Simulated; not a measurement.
# C2Cl10, PBE: a self-consistent calculation at fixed positions

Program: an electronic-structure code (development build), plane waves with its own PAW datasets. The cell is a known structure type with other elements put in, then strained and with its atoms displaced. It was generated, and needn't be a real material.

## Input

Lengths are in Å, energies in eV and positions fractional. Keys for the starting density, mixing and convergence are left out.

```yaml
crystal:
  lattice:
    - [6.965839, -0.033497, 0.065695]
    - [-3.511929, 6.195153, 0.018277]
    - [0.070353, 0.063219, 7.682413]
  atoms:
    - { symbol: C, position: [0.681663, 0.388762, 0.781779] }
    - { symbol: C, position: [0.274014, 0.609563, 0.2681] }
    - { symbol: Cl, position: [0.861755, 0.677857, 0.768824] }
    - { symbol: Cl, position: [0.184818, 0.873379, 0.243411] }
    - { symbol: Cl, position: [0.304202, 0.156334, 0.784578] }
    - { symbol: Cl, position: [0.177144, 0.303947, 0.208226] }
    - { symbol: Cl, position: [0.807076, 0.120065, 0.752971] }
    - { symbol: Cl, position: [0.676009, 0.843454, 0.277897] }
    - { symbol: Cl, position: [0.714639, 0.344165, 0.476] }
    - { symbol: Cl, position: [0.331169, 0.66255, 0.916616] }
    - { symbol: Cl, position: [0.689403, 0.368678, 0.037952] }
    - { symbol: Cl, position: [0.346276, 0.668142, 0.533826] }
kpoints:
  mp_grid: { grid: [3, 3, 3], shift: [0.5, 0.0, 0.5] }
magnetization:
  spin_polarized: false
scf:
  occupations: { method: methfessel_paxton, width: 0.0255 }
  lower_state_search: "off"
hamiltonian:
  pseudopotentials: { kind: paw }
  xc: pbe
basis:
  ecutwfc: 420
```

## Result

- Free energy: -11286.4226 eV per cell, -940.5352 eV per atom (its zero depends on the PAW datasets)
- Energy extrapolated to zero smearing: -11286.4228 eV per cell
- Valence electrons: 78
- k-points at the start of the run: 14
- Spin: not polarised

Electrons near each atom are the smooth valence density's integral over a sphere (radii in Å: C 1.06, Cl 1.28). The spheres may overlap, only waves up to 11 Å⁻¹ are summed, and the values aren't ionic charges.

| Atom | Electrons |
|---|---|
| C 1 | 3.31 |
| C 2 | 3.08 |
| Cl 3 | 6.20 |
| Cl 4 | 5.95 |
| Cl 5 | 5.95 |
| Cl 6 | 6.02 |
| Cl 7 | 5.92 |
| Cl 8 | 5.92 |
| Cl 9 | 5.94 |
| Cl 10 | 5.93 |
| Cl 11 | 6.10 |
| Cl 12 | 5.97 |

Long-wave Fourier components of the smooth valence density, as its integral over the cell times exp(-iG·r), in electrons:

| h k l | d, Å | Re | Im |
|---|---|---|---|
| 0 0 1 | 7.681 | 2.51 | 2.14 |
| 0 1 0 | 6.178 | -7.90 | 0.79 |
| 1 -1 0 | 6.093 | -6.26 | -0.33 |
| 1 0 0 | 6.042 | -5.49 | -0.02 |
| 0 1 1 | 4.853 | 4.58 | -3.97 |
| 1 0 1 | 4.806 | -8.25 | -2.60 |
| 1 -1 1 | 4.792 | 10.1 | -4.60 |
| 0 1 -1 | 4.775 | -6.66 | -1.79 |
| 1 -1 -1 | 4.754 | -4.85 | -2.69 |
| 1 0 -1 | 4.694 | 9.77 | -1.42 |
| 0 0 2 | 3.840 | -15.3 | 5.00 |
| 1 -2 0 | 3.560 | 13.0 | 3.25 |
| 1 1 0 | 3.530 | 10.9 | -2.23 |
| 2 -1 0 | 3.482 | 11.6 | -5.30 |

This state isn't known to be the ground state.
